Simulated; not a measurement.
# O8As2Lu2, r2SCAN: a self-consistent calculation at fixed positions

Program: an electronic-structure code (development build), plane waves with its own PAW datasets. The cell is a known structure type with other elements put in, then strained and with its atoms displaced. It was generated, and needn't be a real material.

## Input

Lengths are in Å, energies in eV and positions fractional. Keys for the starting density, mixing and convergence are left out.

```yaml
crystal:
  lattice:
    - [-3.467696, 3.639494, 3.396751]
    - [3.239934, -3.618153, 3.117656]
    - [3.563909, 3.714367, -3.372841]
  atoms:
    - { symbol: O, position: [0.512085, 0.326949, 0.179443] }
    - { symbol: O, position: [0.072294, 0.386708, 0.317075] }
    - { symbol: O, position: [0.130688, 0.317759, 0.820591] }
    - { symbol: O, position: [0.069434, 0.745986, 0.669885] }
    - { symbol: O, position: [0.246475, 0.920336, 0.317701] }
    - { symbol: O, position: [0.675598, 0.498166, 0.81428] }
    - { symbol: O, position: [0.604413, 0.928112, 0.686866] }
    - { symbol: O, position: [0.675781, 0.855213, 0.178733] }
    - { symbol: As, position: [0.500077, 0.497907, 0.998358] }
    - { symbol: As, position: [0.258322, 0.758396, 0.50569] }
    - { symbol: Lu, position: [0.999128, 0.986394, 0.998051] }
    - { symbol: Lu, position: [0.746449, 0.252742, 0.50459] }
kpoints:
  mp_grid: { grid: [4, 4, 4], shift: [0.0, 0.5, 0.0] }
magnetization:
  spin_polarized: false
scf:
  occupations: { method: fermi_dirac, width: 0.0286 }
  lower_state_search: "off"
hamiltonian:
  pseudopotentials: { kind: paw }
  xc: r2scan
basis:
  ecutwfc: 500
```

## Result

- Free energy: -43774.0999 eV per cell, -3647.8417 eV per atom (its zero depends on the PAW datasets)
- Energy extrapolated to zero smearing: -43774.0999 eV per cell
- Valence electrons: 128
- k-points at the start of the run: 32
- Spin: not polarised

Electrons near each atom are the smooth valence density's integral over a sphere (radii in Å: O 0.95, As 1.40, Lu 1.40). The spheres may overlap, only waves up to 11 Å⁻¹ are summed, and the values aren't ionic charges.

| Atom | Electrons |
|---|---|
| O 1 | 5.75 |
| O 2 | 5.85 |
| O 3 | 5.69 |
| O 4 | 5.83 |
| O 5 | 5.78 |
| O 6 | 5.82 |
| O 7 | 5.77 |
| O 8 | 5.91 |
| As 9 | 16.30 |
| As 10 | 16.47 |
| Lu 11 | 22.77 |
| Lu 12 | 22.79 |

Long-wave Fourier components of the smooth valence density, as its integral over the cell times exp(-iG·r), in electrons:

| h k l | d, Å | Re | Im |
|---|---|---|---|
| 0 0 1 | 5.058 | -0.03 | 1.37 |
| 1 -1 0 | 4.920 | -0.59 | -2.41 |
| 1 0 0 | 4.890 | 6.66 | 8.17 |
| 1 0 -1 | 4.875 | 8.76 | -7.14 |
| 0 1 -1 | 4.851 | 7.13 | 8.60 |
| 0 1 0 | 4.534 | 7.30 | -5.70 |
| 1 -1 1 | 3.676 | 66.6 | -0.99 |
| 1 -1 -1 | 3.394 | 64.3 | 0.33 |
| 1 1 -1 | 3.251 | -0.39 | 1.75 |
| 0 1 -2 | 2.955 | 0.02 | 0.93 |
| 2 -1 0 | 2.916 | 1.74 | -0.03 |
| 1 0 1 | 2.889 | 0.06 | 0.58 |
| 1 0 -2 | 2.881 | -0.90 | -0.95 |
| 2 -1 -1 | 2.837 | -1.87 | -0.89 |

This state isn't known to be the ground state.
